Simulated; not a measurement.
# CsS3Ag5, PBE: a self-consistent calculation at fixed positions

Program: an electronic-structure code (development build), plane waves with its own PAW datasets. The cell is a known structure type with other elements put in, then strained and with its atoms displaced. It was generated, and needn't be a real material.

## Input

Lengths are in Å, energies in eV and positions fractional. Keys for the starting density, mixing and convergence are left out.

```yaml
crystal:
  lattice:
    - [4.482129, -0.008687, -0.020812]
    - [-0.008687, 4.147242, 0.089155]
    - [-0.054242, 0.232361, 11.322687]
  atoms:
    - { symbol: Cs, position: [0.515481, 0.536868, 0.500871] }
    - { symbol: S, position: [0.484374, 0.455672, 0.004537] }
    - { symbol: Ag, position: [0.083115, 0.068445, 0.999968] }
    - { symbol: Ag, position: [0.020115, 0.509356, 0.184658] }
    - { symbol: Ag, position: [0.481563, 0.018988, 0.200109] }
    - { symbol: Ag, position: [0.966835, 0.504646, 0.791887] }
    - { symbol: Ag, position: [0.462281, 0.023954, 0.799944] }
    - { symbol: S, position: [0.03867, 0.997586, 0.313775] }
    - { symbol: S, position: [0.973751, 0.009078, 0.688124] }
kpoints:
  mp_grid: { grid: [4, 4, 2], shift: [0.0, 0.5, 0.0] }
magnetization:
  spin_polarized: false
scf:
  occupations: { method: fermi_dirac, width: 0.115 }
  lower_state_search: "off"
hamiltonian:
  pseudopotentials: { kind: paw }
  xc: pbe
basis:
  ecutwfc: 420
```

## Result

- Free energy: -46331.4353 eV per cell, -5147.9373 eV per atom (its zero depends on the PAW datasets)
- Energy extrapolated to zero smearing: -46331.4172 eV per cell
- Valence electrons: 122
- k-points at the start of the run: 16
- Spin: not polarised

Electrons near each atom are the smooth valence density's integral over a sphere (radii in Å: Cs 1.40, S 1.32, Ag 1.40). The spheres may overlap, only waves up to 11 Å⁻¹ are summed, and the values aren't ionic charges.

| Atom | Electrons |
|---|---|
| Cs 1 | 6.69 |
| S 2 | 5.15 |
| Ag 3 | 18.00 |
| Ag 4 | 18.04 |
| Ag 5 | 18.05 |
| Ag 6 | 18.14 |
| Ag 7 | 17.99 |
| S 8 | 5.34 |
| S 9 | 5.41 |

Long-wave Fourier components of the smooth valence density, as its integral over the cell times exp(-iG·r), in electrons:

| h k l | d, Å | Re | Im |
|---|---|---|---|
| 0 0 1 | 11.315 | 35.0 | 0.78 |
| 0 0 2 | 5.657 | -31.9 | -4.06 |
| 1 0 0 | 4.482 | 12.4 | -12.2 |
| 1 0 -1 | 4.180 | 16.3 | -10.9 |
| 1 0 1 | 4.154 | 7.07 | -8.92 |
| 0 1 0 | 4.144 | 12.9 | -9.17 |
| 0 1 1 | 3.946 | 11.7 | -9.70 |
| 0 1 -1 | 3.840 | 9.48 | -8.13 |
| 0 0 3 | 3.772 | -26.9 | -5.71 |
| 1 0 -2 | 3.529 | 2.09 | -1.21 |
| 1 0 2 | 3.497 | 0.57 | -6.92 |
| 0 1 2 | 3.412 | 0.91 | -0.14 |
| 0 1 -2 | 3.278 | 0.43 | -6.77 |
| 1 -1 0 | 3.049 | -25.8 | -11.3 |

This state isn't known to be the ground state.
